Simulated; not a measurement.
# Ge8Li4Ca4, r2SCAN: a self-consistent calculation at fixed positions

Program: an electronic-structure code (development build), plane waves with its own PAW datasets. The cell is a known structure type with other elements put in, at an estimated volume, with no exact symmetry. It was generated, and needn't be a real material.

## Input

Lengths are in Å, energies in eV and positions fractional. Keys for the starting density, mixing and convergence are left out.

```yaml
crystal:
  lattice:
    - [8.04602775, 0.15301804, 0.15002849]
    - [0.07451751, 4.03111387, 0.04502793]
    - [0.20022369, 0.12339755, 11.0263729]
  atoms:
    - { symbol: Ge, position: [0.645985, 0.308811, 0.676964] }
    - { symbol: Ge, position: [0.864422, 0.756188, 0.149147] }
    - { symbol: Ge, position: [0.129273, 0.217771, 0.845279] }
    - { symbol: Ge, position: [0.346046, 0.77347, 0.324275] }
    - { symbol: Li, position: [0.988435, 0.207197, 0.614991] }
    - { symbol: Li, position: [0.495607, 0.735034, 0.104229] }
    - { symbol: Li, position: [0.523432, 0.234671, 0.866125] }
    - { symbol: Li, position: [0.995814, 0.735315, 0.368039] }
    - { symbol: Ge, position: [0.239722, 0.273925, 0.432725] }
    - { symbol: Ge, position: [0.261422, 0.653561, 0.931223] }
    - { symbol: Ge, position: [0.74261, 0.231207, 0.052094] }
    - { symbol: Ge, position: [0.760632, 0.752227, 0.569129] }
    - { symbol: Ca, position: [0.097176, 0.266756, 0.136379] }
    - { symbol: Ca, position: [0.378859, 0.769724, 0.617044] }
    - { symbol: Ca, position: [0.642791, 0.206565, 0.343537] }
    - { symbol: Ca, position: [0.866768, 0.748059, 0.853851] }
kpoints:
  mp_grid: { grid: [3, 5, 2], shift: [0.5, 0.0, 0.0] }
magnetization:
  spin_polarized: false
scf:
  occupations: { method: fermi_dirac }
  lower_state_search: "off"
hamiltonian:
  pseudopotentials: { kind: paw }
  xc: r2scan
basis:
  ecutwfc: 500
```

## Result

- Free energy: -42537.6926 eV per cell, -2658.6058 eV per atom (its zero depends on the PAW datasets)
- Energy extrapolated to zero smearing: -42537.6152 eV per cell
- Valence electrons: 164
- k-points at the start of the run: 16
- Spin: not polarised

Electrons near each atom are the smooth valence density's integral over a sphere (radii in Å: Ge 1.40, Li 1.40, Ca 1.40). The spheres may overlap, only waves up to 11 Å⁻¹ are summed, and the values aren't ionic charges.

| Atom | Electrons |
|---|---|
| Ge 1 | 13.10 |
| Ge 2 | 13.13 |
| Ge 3 | 13.04 |
| Ge 4 | 13.01 |
| Li 5 | 2.58 |
| Li 6 | 2.56 |
| Li 7 | 2.77 |
| Li 8 | 2.63 |
| Ge 9 | 12.99 |
| Ge 10 | 12.99 |
| Ge 11 | 13.04 |
| Ge 12 | 13.02 |
| Ca 13 | 8.51 |
| Ca 14 | 8.41 |
| Ca 15 | 8.35 |
| Ca 16 | 8.44 |

Long-wave Fourier components of the smooth valence density, as its integral over the cell times exp(-iG·r), in electrons:

| h k l | d, Å | Re | Im |
|---|---|---|---|
| 0 0 1 | 11.019 | 3.84 | 0.81 |
| 1 0 0 | 8.038 | 3.74 | 2.91 |
| 1 0 1 | 6.609 | 18.0 | 1.43 |
| 1 0 -1 | 6.385 | 25.7 | 3.75 |
| 0 0 2 | 5.509 | 5.89 | 0.76 |
| 1 0 2 | 4.623 | 47.1 | -1.66 |
| 1 0 -2 | 4.470 | -42.9 | -1.50 |
| 0 1 0 | 4.028 | -4.12 | -0.62 |
| 2 0 0 | 4.019 | -44.1 | 0.69 |
| 2 0 1 | 3.820 | 17.8 | -1.54 |
| 0 1 1 | 3.810 | 3.28 | -8.92 |
| 0 1 -1 | 3.758 | -9.37 | 2.09 |
| 2 0 -1 | 3.732 | -11.6 | -0.91 |
| 0 0 3 | 3.673 | 2.25 | 2.84 |

This state isn't known to be the ground state.
